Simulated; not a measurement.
# Al2Ge4Ho4, r2SCAN: a self-consistent calculation at fixed positions

Program: an electronic-structure code (development build), plane waves with its own PAW datasets. The cell is a known structure type with other elements put in, at an estimated volume. It was generated, and needn't be a real material.

## Input

Lengths are in Å, energies in eV and positions fractional. Keys for the starting density, mixing and convergence are left out.

```yaml
crystal:
  lattice:
    - [0.0, 5.506319, 0.0]
    - [4.90499, -2.753159, 0.0]
    - [1.913431, 0.0, -7.278558]
  atoms:
    - { symbol: Al, position: [0.1636, 0.0, 0.25] }
    - { symbol: Al, position: [0.8364, 0.0, 0.75] }
    - { symbol: Ge, position: [0.268, 0.277, 0.5016] }
    - { symbol: Ge, position: [0.991, 0.723, 0.9984] }
    - { symbol: Ge, position: [0.732, 0.723, 0.4984] }
    - { symbol: Ge, position: [0.009, 0.277, 0.0016] }
    - { symbol: Ho, position: [0.48513, 0.71052, 0.14741] }
    - { symbol: Ho, position: [0.77461, 0.28948, 0.35259] }
    - { symbol: Ho, position: [0.51487, 0.28948, 0.85259] }
    - { symbol: Ho, position: [0.22539, 0.71052, 0.64741] }
kpoints:
  mp_grid: { grid: [4, 4, 3], shift: [0.0, 0.5, 0.0] }
magnetization:
  spin_polarized: false
scf:
  occupations: { method: fermi_dirac, width: 0.0514 }
  lower_state_search: standard
hamiltonian:
  pseudopotentials: { kind: paw }
  xc: r2scan
basis:
  ecutwfc: 500
```

## Result

- Free energy: -63610.6723 eV per cell, -6361.0672 eV per atom (its zero depends on the PAW datasets)
- Energy extrapolated to zero smearing: -63610.3793 eV per cell
- Valence electrons: 146
- k-points at the start of the run: 16
- Spin: not polarised

Electrons near each atom are the smooth valence density's integral over a sphere (radii in Å: Al 1.40, Ge 1.40, Ho 1.40). The spheres may overlap, only waves up to 11 Å⁻¹ are summed, and the values aren't ionic charges.

| Atom | Electrons |
|---|---|
| Al 1 | 2.24 |
| Al 2 | 2.24 |
| Ge 3 | 13.25 |
| Ge 4 | 13.25 |
| Ge 5 | 13.25 |
| Ge 6 | 13.25 |
| Ho 7 | 18.96 |
| Ho 8 | 18.96 |
| Ho 9 | 18.96 |
| Ho 10 | 18.96 |

Long-wave Fourier components of the smooth valence density, as its integral over the cell times exp(-iG·r), in electrons:

| h k l | d, Å | Re | Im |
|---|---|---|---|
| 1 -1 0 | 4.762 | -6.27 | 0.00 |
| 1 0 0 | 4.762 | -6.27 | 0.00 |
| 0 1 0 | 4.744 | -21.6 | 0.00 |
| 1 0 1 | 4.241 | 24.1 | 0.00 |
| 1 -1 -1 | 4.241 | -24.1 | 0.00 |
| 1 -1 1 | 3.771 | 17.8 | 0.00 |
| 1 0 -1 | 3.771 | -17.8 | 0.00 |
| 0 0 2 | 3.639 | 24.1 | 0.00 |
| 0 1 2 | 3.324 | 48.4 | 0.00 |
| 1 0 2 | 3.088 | -5.58 | 0.00 |
| 1 -1 -2 | 3.088 | -5.58 | 0.00 |
| 1 -2 -1 | 2.776 | 23.3 | 0.00 |
| 1 1 1 | 2.776 | -23.3 | 0.00 |
| 2 -1 0 | 2.753 | -5.46 | 0.00 |

This state isn't known to be the ground state.
